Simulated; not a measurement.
# Ge4Tm4In2, a composed functional: a self-consistent calculation at fixed positions

Program: an electronic-structure code (development build), plane waves with its own PAW datasets. The cell is a known structure type with other elements put in, then strained and with its atoms displaced. It was generated, and needn't be a real material.

## Input

Lengths are in Å, energies in eV and positions fractional. Keys for the starting density, mixing and convergence are left out.

```yaml
crystal:
  lattice:
    - [7.041026, 0.002083, -0.000806]
    - [0.002083, 7.0395, -0.009974]
    - [-0.000465, -0.005755, 4.062996]
  atoms:
    - { symbol: Ge, position: [0.374548, 0.884507, 0.012184] }
    - { symbol: Ge, position: [0.114314, 0.378766, 0.992501] }
    - { symbol: Ge, position: [0.629332, 0.11915, 0.003842] }
    - { symbol: Ge, position: [0.876956, 0.62112, 0.006644] }
    - { symbol: Tm, position: [0.175411, 0.668592, 0.50375] }
    - { symbol: Tm, position: [0.312627, 0.173795, 0.48827] }
    - { symbol: Tm, position: [0.821462, 0.329605, 0.505827] }
    - { symbol: Tm, position: [0.681011, 0.81865, 0.498527] }
    - { symbol: In, position: [0.008392, 0.008709, 0.993974] }
    - { symbol: In, position: [0.503305, 0.508657, 0.994164] }
kpoints:
  mp_grid: { grid: [3, 3, 5], shift: [0.0, 0.5, 0.5] }
magnetization:
  spin_polarized: false
scf:
  occupations: { method: fermi_dirac }
  lower_state_search: "off"
hamiltonian:
  pseudopotentials: { kind: paw }
  xc: { exchange: { slater: 0.73, pbe: 0.27 }, correlation: lda }
basis:
  ecutwfc: 420
```

## Result

- Free energy: -79076.4888 eV per cell, -7907.6489 eV per atom (its zero depends on the PAW datasets)
- Energy extrapolated to zero smearing: -79075.7738 eV per cell
- Valence electrons: 174
- k-points at the start of the run: 23
- Spin: not polarised

Electrons near each atom are the smooth valence density's integral over a sphere (radii in Å: Ge 1.40, Tm 1.40, In 1.40). The spheres may overlap, only waves up to 11 Å⁻¹ are summed, and the values aren't ionic charges.

| Atom | Electrons |
|---|---|
| Ge 1 | 13.19 |
| Ge 2 | 13.23 |
| Ge 3 | 13.16 |
| Ge 4 | 13.22 |
| Tm 5 | 21.01 |
| Tm 6 | 21.03 |
| Tm 7 | 21.03 |
| Tm 8 | 21.03 |
| In 9 | 11.66 |
| In 10 | 11.62 |

Long-wave Fourier components of the smooth valence density, as its integral over the cell times exp(-iG·r), in electrons:

| h k l | d, Å | Re | Im |
|---|---|---|---|
| 1 0 0 | 7.041 | 2.71 | 0.22 |
| 0 1 0 | 7.040 | -1.49 | 0.09 |
| 1 1 0 | 4.980 | -20.9 | -3.93 |
| 1 -1 0 | 4.977 | -18.6 | 0.09 |
| 0 0 1 | 4.063 | -9.47 | -0.79 |
| 0 1 -1 | 3.523 | 1.66 | 1.47 |
| 2 0 0 | 3.521 | -25.9 | -2.50 |
| 0 2 0 | 3.520 | -19.1 | -3.14 |
| 1 0 -1 | 3.519 | 0.35 | -1.39 |
| 1 0 1 | 3.519 | -1.61 | 2.27 |
| 0 1 1 | 3.515 | 2.13 | -2.50 |
| 1 1 -1 | 3.151 | 9.38 | -3.31 |
| 1 -1 1 | 3.150 | 4.35 | 0.16 |
| 2 1 0 | 3.149 | 14.8 | 0.74 |

This state isn't known to be the ground state.
